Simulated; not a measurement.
# K4P4Na2Ga2, PBE: a self-consistent calculation at fixed positions

Program: an electronic-structure code (development build), plane waves with its own PAW datasets. The cell is a known structure type with other elements put in, at an estimated volume. It was generated, and needn't be a real material.

## Input

Lengths are in Å, energies in eV and positions fractional. Keys for the starting density, mixing and convergence are left out.

```yaml
crystal:
  lattice:
    - [0.0, 0.0, 6.576241]
    - [6.597676, 0.0, 0.0]
    - [3.298838, 7.390667, -3.288121]
  atoms:
    - { symbol: K, position: [0.82266, 0.41528, 0.64532] }
    - { symbol: K, position: [0.17734, 0.58472, 0.35468] }
    - { symbol: K, position: [0.67734, 0.0606, 0.35468] }
    - { symbol: K, position: [0.32266, 0.9394, 0.64532] }
    - { symbol: P, position: [0.59868, 0.6155, 0.19736] }
    - { symbol: P, position: [0.40132, 0.3845, 0.80264] }
    - { symbol: P, position: [0.90132, 0.81286, 0.80264] }
    - { symbol: P, position: [0.09868, 0.18714, 0.19736] }
    - { symbol: Na, position: [0.25, 0.0, 0.0] }
    - { symbol: Na, position: [0.75, 0.0, 0.0] }
    - { symbol: Ga, position: [0.75, 0.5, 0.0] }
    - { symbol: Ga, position: [0.25, 0.5, 0.0] }
kpoints:
  mp_grid: { grid: [3, 3, 3], shift: [0.0, 0.0, 0.5] }
magnetization:
  spin_polarized: false
scf:
  occupations: { method: cold, width: 0.1747 }
  lower_state_search: "off"
hamiltonian:
  pseudopotentials: { kind: paw }
  xc: pbe
basis:
  ecutwfc: 420
```

## Result

- Free energy: -19718.0678 eV per cell, -1643.1723 eV per atom (its zero depends on the PAW datasets)
- Energy extrapolated to zero smearing: -19718.0678 eV per cell
- Valence electrons: 100
- k-points at the start of the run: 8
- Spin: not polarised

Electrons near each atom are the smooth valence density's integral over a sphere (radii in Å: K 1.40, P 1.39, Na 1.40, Ga 1.40). The spheres may overlap, only waves up to 11 Å⁻¹ are summed, and the values aren't ionic charges.

| Atom | Electrons |
|---|---|
| K 1 | 7.84 |
| K 2 | 7.84 |
| K 3 | 7.84 |
| K 4 | 7.84 |
| P 5 | 4.36 |
| P 6 | 4.36 |
| P 7 | 4.36 |
| P 8 | 4.36 |
| Na 9 | 8.36 |
| Na 10 | 8.36 |
| Ga 11 | 11.86 |
| Ga 12 | 11.86 |

Long-wave Fourier components of the smooth valence density, as its integral over the cell times exp(-iG·r), in electrons:

| h k l | d, Å | Re | Im |
|---|---|---|---|
| 0 0 1 | 7.391 | 27.3 | 0.00 |
| 0 1 0 | 6.025 | -9.01 | 0.00 |
| 0 1 1 | 6.025 | -9.01 | 0.00 |
| 0 1 2 | 3.948 | -6.60 | 0.00 |
| 0 1 -1 | 3.948 | -6.60 | 0.00 |
| 1 1 1 | 3.940 | 8.60 | 0.00 |
| 1 1 -1 | 3.940 | -8.60 | 0.00 |
| 1 -1 0 | 3.940 | -8.60 | 0.00 |
| 1 -1 -2 | 3.940 | 8.60 | 0.00 |
| 0 0 2 | 3.695 | 19.8 | 0.00 |
| 0 2 1 | 3.299 | 3.30 | 0.00 |
| 2 0 -1 | 3.288 | -1.87 | 0.00 |
| 0 2 0 | 3.012 | 41.6 | 0.00 |
| 0 2 2 | 3.012 | 41.6 | 0.00 |

This state isn't known to be the ground state.
